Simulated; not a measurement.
# Zn2Se4O10, PBE: a self-consistent calculation at fixed positions

Program: an electronic-structure code (development build), plane waves with its own PAW datasets. The cell is a known structure type with other elements put in, at an estimated volume. It was generated, and needn't be a real material.

## Input

Lengths are in Å, energies in eV and positions fractional. Keys for the starting density, mixing and convergence are left out.

```yaml
crystal:
  lattice:
    - [3.872846, 5.463203, 0.0]
    - [3.872846, -5.463203, 0.0]
    - [2.850972, 0.0, -5.063794]
  atoms:
    - { symbol: Zn, position: [0.58867, 0.41133, 0.75] }
    - { symbol: Zn, position: [0.41133, 0.58867, 0.25] }
    - { symbol: Se, position: [0.28494, 0.00388, 0.38141] }
    - { symbol: Se, position: [0.99612, 0.71506, 0.11859] }
    - { symbol: Se, position: [0.71506, 0.99612, 0.61859] }
    - { symbol: Se, position: [0.00388, 0.28494, 0.88141] }
    - { symbol: O, position: [0.4752, 0.9204, 0.2771] }
    - { symbol: O, position: [0.0796, 0.5248, 0.2229] }
    - { symbol: O, position: [0.5248, 0.0796, 0.7229] }
    - { symbol: O, position: [0.9204, 0.4752, 0.7771] }
    - { symbol: O, position: [0.4043, 0.2749, 0.1825] }
    - { symbol: O, position: [0.7251, 0.5957, 0.3175] }
    - { symbol: O, position: [0.5957, 0.7251, 0.8175] }
    - { symbol: O, position: [0.2749, 0.4043, 0.6825] }
    - { symbol: O, position: [0.0865, 0.9135, 0.25] }
    - { symbol: O, position: [0.9135, 0.0865, 0.75] }
kpoints:
  mp_grid: { grid: [3, 3, 4], shift: [0.5, 0.5, 0.0] }
magnetization:
  spin_polarized: false
scf:
  occupations: { method: gaussian, width: 0.0925 }
  lower_state_search: "off"
hamiltonian:
  pseudopotentials: { kind: paw }
  xc: pbe
basis:
  ecutwfc: 420
```

## Result

- Free energy: -34176.3240 eV per cell, -2136.0202 eV per atom (its zero depends on the PAW datasets)
- Energy extrapolated to zero smearing: -34176.3240 eV per cell
- Valence electrons: 148
- k-points at the start of the run: 14
- Spin: not polarised

Electrons near each atom are the smooth valence density's integral over a sphere (radii in Å: Zn 1.40, Se 1.40, O 0.95). The spheres may overlap, only waves up to 11 Å⁻¹ are summed, and the values aren't ionic charges.

| Atom | Electrons |
|---|---|
| Zn 1 | 11.03 |
| Zn 2 | 11.03 |
| Se 3 | 17.46 |
| Se 4 | 17.46 |
| Se 5 | 17.46 |
| Se 6 | 17.46 |
| O 7 | 5.87 |
| O 8 | 5.87 |
| O 9 | 5.87 |
| O 10 | 5.87 |
| O 11 | 5.87 |
| O 12 | 5.87 |
| O 13 | 5.87 |
| O 14 | 5.87 |
| O 15 | 5.91 |
| O 16 | 5.91 |

Long-wave Fourier components of the smooth valence density, as its integral over the cell times exp(-iG·r), in electrons:

| h k l | d, Å | Re | Im |
|---|---|---|---|
| 0 1 0 | 5.742 | 1.20 | 0.00 |
| 1 0 0 | 5.742 | 1.20 | 0.00 |
| 1 -1 0 | 5.463 | -1.94 | 0.00 |
| 0 1 1 | 4.962 | 11.7 | 0.00 |
| 1 0 1 | 4.962 | -11.7 | 0.00 |
| 1 -1 -1 | 3.714 | 30.2 | 0.00 |
| 1 -1 1 | 3.714 | -30.2 | 0.00 |
| 1 1 0 | 3.375 | -6.93 | 0.00 |
| 1 -2 0 | 3.205 | -23.2 | 0.00 |
| 2 -1 0 | 3.205 | -23.2 | 0.00 |
| 0 1 -1 | 3.194 | -50.3 | 0.00 |
| 1 0 -1 | 3.194 | 50.3 | 0.00 |
| 0 2 1 | 3.118 | -49.5 | 0.00 |
| 2 0 1 | 3.118 | 49.5 | 0.00 |

This state isn't known to be the ground state.
